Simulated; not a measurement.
# Ge4Ca2Be4, PBE: a self-consistent calculation at fixed positions

Program: an electronic-structure code (development build), plane waves with its own PAW datasets. The cell is strained, with displaced atoms. It was generated, and needn't be a real material.

## Input

Lengths are in Å, energies in eV and positions fractional. Keys for the starting density, mixing and convergence are left out.

```yaml
crystal:
  lattice:
    - [4.001895, -0.02913, -0.018356]
    - [-0.02913, 4.028268, 0.009687]
    - [-0.045297, 0.023905, 9.920347]
  atoms:
    - { symbol: Ge, position: [0.232639, 0.253298, 0.366491] }
    - { symbol: Ge, position: [0.754223, 0.744043, 0.621269] }
    - { symbol: Ca, position: [0.269376, 0.246003, 0.735347] }
    - { symbol: Ca, position: [0.736162, 0.740483, 0.24125] }
    - { symbol: Be, position: [0.262148, 0.223502, 0.11589] }
    - { symbol: Be, position: [0.776988, 0.753831, 0.885178] }
    - { symbol: Ge, position: [0.733898, 0.267006, 0.995056] }
    - { symbol: Ge, position: [0.237981, 0.749543, 0.00659] }
    - { symbol: Be, position: [0.755301, 0.220199, 0.493414] }
    - { symbol: Be, position: [0.245908, 0.75157, 0.495949] }
kpoints:
  mp_grid: { grid: [5, 5, 2], shift: [0.5, 0.5, 0.0] }
magnetization:
  spin_polarized: false
scf:
  occupations: { method: fermi_dirac }
  lower_state_search: "off"
hamiltonian:
  pseudopotentials: { kind: paw }
  xc: pbe
basis:
  ecutwfc: 420
```

## Result

- Free energy: -21186.6931 eV per cell, -2118.6693 eV per atom (its zero depends on the PAW datasets)
- Energy extrapolated to zero smearing: -21186.6580 eV per cell
- Valence electrons: 84
- k-points at the start of the run: 26
- Spin: not polarised

Electrons near each atom are the smooth valence density's integral over a sphere (radii in Å: Ge 1.40, Ca 1.40, Be 1.31). The spheres may overlap, only waves up to 11 Å⁻¹ are summed, and the values aren't ionic charges.

| Atom | Electrons |
|---|---|
| Ge 1 | 13.11 |
| Ge 2 | 13.14 |
| Ca 3 | 8.50 |
| Ca 4 | 8.53 |
| Be 5 | 2.14 |
| Be 6 | 2.09 |
| Ge 7 | 13.15 |
| Ge 8 | 13.17 |
| Be 9 | 1.91 |
| Be 10 | 1.89 |

Long-wave Fourier components of the smooth valence density, as its integral over the cell times exp(-iG·r), in electrons:

| h k l | d, Å | Re | Im |
|---|---|---|---|
| 0 0 1 | 9.920 | 6.88 | -1.02 |
| 0 0 2 | 4.960 | 10.7 | -2.42 |
| 0 1 0 | 4.028 | -1.71 | 0.09 |
| 1 0 0 | 4.002 | -0.06 | 0.06 |
| 0 1 1 | 3.738 | -3.76 | 0.75 |
| 0 1 -1 | 3.726 | 2.13 | 0.12 |
| 1 0 -1 | 3.723 | 3.26 | 1.12 |
| 1 0 1 | 3.699 | -5.70 | -0.52 |
| 0 0 3 | 3.307 | 33.7 | 1.45 |
| 0 1 2 | 3.134 | 18.8 | 1.56 |
| 1 0 -2 | 3.128 | -15.7 | 0.36 |
| 0 1 -2 | 3.120 | -20.2 | 1.51 |
| 1 0 2 | 3.101 | 17.4 | 2.48 |
| 1 -1 0 | 2.860 | 10.7 | -2.80 |

This state isn't known to be the ground state.
